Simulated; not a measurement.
# BeSi, r2SCAN: a self-consistent calculation at fixed positions

Program: an electronic-structure code (development build), plane waves with its own PAW datasets. The cell is a known structure type with other elements put in, then strained and with its atoms displaced. It was generated, and needn't be a real material.

## Input

Lengths are in Å, energies in eV and positions fractional. Keys for the starting density, mixing and convergence are left out.

```yaml
crystal:
  lattice:
    - [0.006341, 2.228659, 2.224472]
    - [2.215886, 0.022592, 2.20822]
    - [2.225841, 2.222363, 0.012637]
  atoms:
    - { symbol: Be, position: [0.943829, 0.066975, 0.011038] }
    - { symbol: Si, position: [0.570485, 0.474895, 0.4552] }
kpoints:
  mp_grid: { grid: [7, 7, 7], shift: [0.0, 0.0, 0.0] }
magnetization:
  spin_polarized: false
scf:
  occupations: { method: fermi_dirac }
  lower_state_search: "off"
hamiltonian:
  pseudopotentials: { kind: paw }
  xc: r2scan
basis:
  ecutwfc: 500
```

## Result

- Free energy: -730.1018 eV per cell, -365.0509 eV per atom (its zero depends on the PAW datasets)
- Energy extrapolated to zero smearing: -730.0865 eV per cell
- Valence electrons: 6
- k-points at the start of the run: 172
- Spin: not polarised

Electrons near each atom are the smooth valence density's integral over a sphere (radii in Å: Be 1.31, Si 1.40). The spheres may overlap, only waves up to 11 Å⁻¹ are summed, and the values aren't ionic charges.

| Atom | Electrons |
|---|---|
| Be 1 | 2.71 |
| Si 2 | 3.71 |

Long-wave Fourier components of the smooth valence density, as its integral over the cell times exp(-iG·r), in electrons:

| h k l | d, Å | Re | Im |
|---|---|---|---|
| 1 1 1 | 2.572 | -0.21 | -0.07 |
| 1 0 0 | 2.563 | -0.17 | 0.50 |
| 0 0 1 | 2.553 | -0.17 | -0.23 |
| 0 1 0 | 2.538 | -0.23 | -0.32 |
| 0 1 1 | 2.218 | 0.27 | -0.02 |
| 1 0 1 | 2.214 | 0.36 | 0.03 |
| 1 1 0 | 2.210 | 0.38 | -0.06 |
| 2 1 1 | 1.574 | -0.25 | 0.06 |
| 1 1 2 | 1.573 | -0.33 | -0.04 |
| 1 0 -1 | 1.567 | -0.24 | 0.09 |
| 1 2 1 | 1.564 | -0.29 | 0.02 |
| 1 -1 0 | 1.561 | -0.24 | 0.05 |
| 0 1 -1 | 1.554 | -0.25 | 0.05 |
| 2 1 2 | 1.342 | 0.09 | -0.07 |

This state isn't known to be the ground state.
